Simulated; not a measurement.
# Ge4Yb8, r2SCAN: a self-consistent calculation at fixed positions

Program: an electronic-structure code (development build), plane waves with its own PAW datasets. The cell matches entry 1531858 of the Crystallography Open Database, at 1.003 times its volume per atom.

## Input

Lengths are in Å, energies in eV and positions fractional. Keys for the starting density, mixing and convergence are left out.

```yaml
crystal:
  lattice:
    - [7.57561229, 0.0, 0.0]
    - [0.0, 4.8274881, 0.0]
    - [0.0, 0.0, 9.03226828]
  atoms:
    - { symbol: Ge, position: [0.2527, 0.25, 0.394] }
    - { symbol: Ge, position: [0.2473, 0.75, 0.894] }
    - { symbol: Ge, position: [0.7527, 0.25, 0.106] }
    - { symbol: Ge, position: [0.7473, 0.75, 0.606] }
    - { symbol: Yb, position: [0.02094, 0.25, 0.68091] }
    - { symbol: Yb, position: [0.47906, 0.75, 0.18091] }
    - { symbol: Yb, position: [0.52094, 0.25, 0.81909] }
    - { symbol: Yb, position: [0.97906, 0.75, 0.31909] }
    - { symbol: Yb, position: [0.15515, 0.25, 0.07414] }
    - { symbol: Yb, position: [0.34485, 0.75, 0.57414] }
    - { symbol: Yb, position: [0.65515, 0.25, 0.42586] }
    - { symbol: Yb, position: [0.84485, 0.75, 0.92586] }
kpoints:
  mp_grid: { grid: [3, 4, 2], shift: [0.5, 0.0, 0.5] }
magnetization:
  spin_polarized: false
scf:
  occupations: { method: fermi_dirac }
  lower_state_search: standard
hamiltonian:
  pseudopotentials: { kind: paw }
  xc: r2scan
basis:
  ecutwfc: 500
```

## Result

- Free energy: -127667.0052 eV per cell, -10638.9171 eV per atom (its zero depends on the PAW datasets)
- Energy extrapolated to zero smearing: -127666.7461 eV per cell
- Valence electrons: 248
- k-points at the start of the run: 6
- Spin: not polarised

Electrons near each atom are the smooth valence density's integral over a sphere (radii in Å: Ge 1.40, Yb 1.40). The spheres may overlap, only waves up to 11 Å⁻¹ are summed, and the values aren't ionic charges.

| Atom | Electrons |
|---|---|
| Ge 1 | 12.98 |
| Ge 2 | 12.98 |
| Ge 3 | 12.98 |
| Ge 4 | 12.98 |
| Yb 5 | 21.99 |
| Yb 6 | 21.99 |
| Yb 7 | 21.99 |
| Yb 8 | 21.99 |
| Yb 9 | 22.05 |
| Yb 10 | 22.05 |
| Yb 11 | 22.05 |
| Yb 12 | 22.05 |

Long-wave Fourier components of the smooth valence density, as its integral over the cell times exp(-iG·r), in electrons:

| h k l | d, Å | Re | Im |
|---|---|---|---|
| 1 0 1 | 5.804 | 7.89 | 0.00 |
| 1 0 -1 | 5.804 | 7.89 | 0.00 |
| 0 0 2 | 4.516 | 7.32 | 0.00 |
| 0 1 1 | 4.258 | 6.90 | 0.00 |
| 0 1 -1 | 4.258 | -6.90 | 0.00 |
| 1 0 2 | 3.879 | -13.7 | 0.00 |
| 1 0 -2 | 3.879 | 13.7 | 0.00 |
| 2 0 0 | 3.788 | -0.07 | 0.00 |
| 1 1 1 | 3.712 | -15.8 | 0.00 |
| 1 1 -1 | 3.712 | -15.8 | 0.00 |
| 1 -1 1 | 3.712 | 15.8 | 0.00 |
| 1 -1 -1 | 3.712 | 15.8 | 0.00 |
| 2 0 1 | 3.493 | -12.1 | 0.00 |
| 2 0 -1 | 3.493 | 12.1 | 0.00 |

This state isn't known to be the ground state.
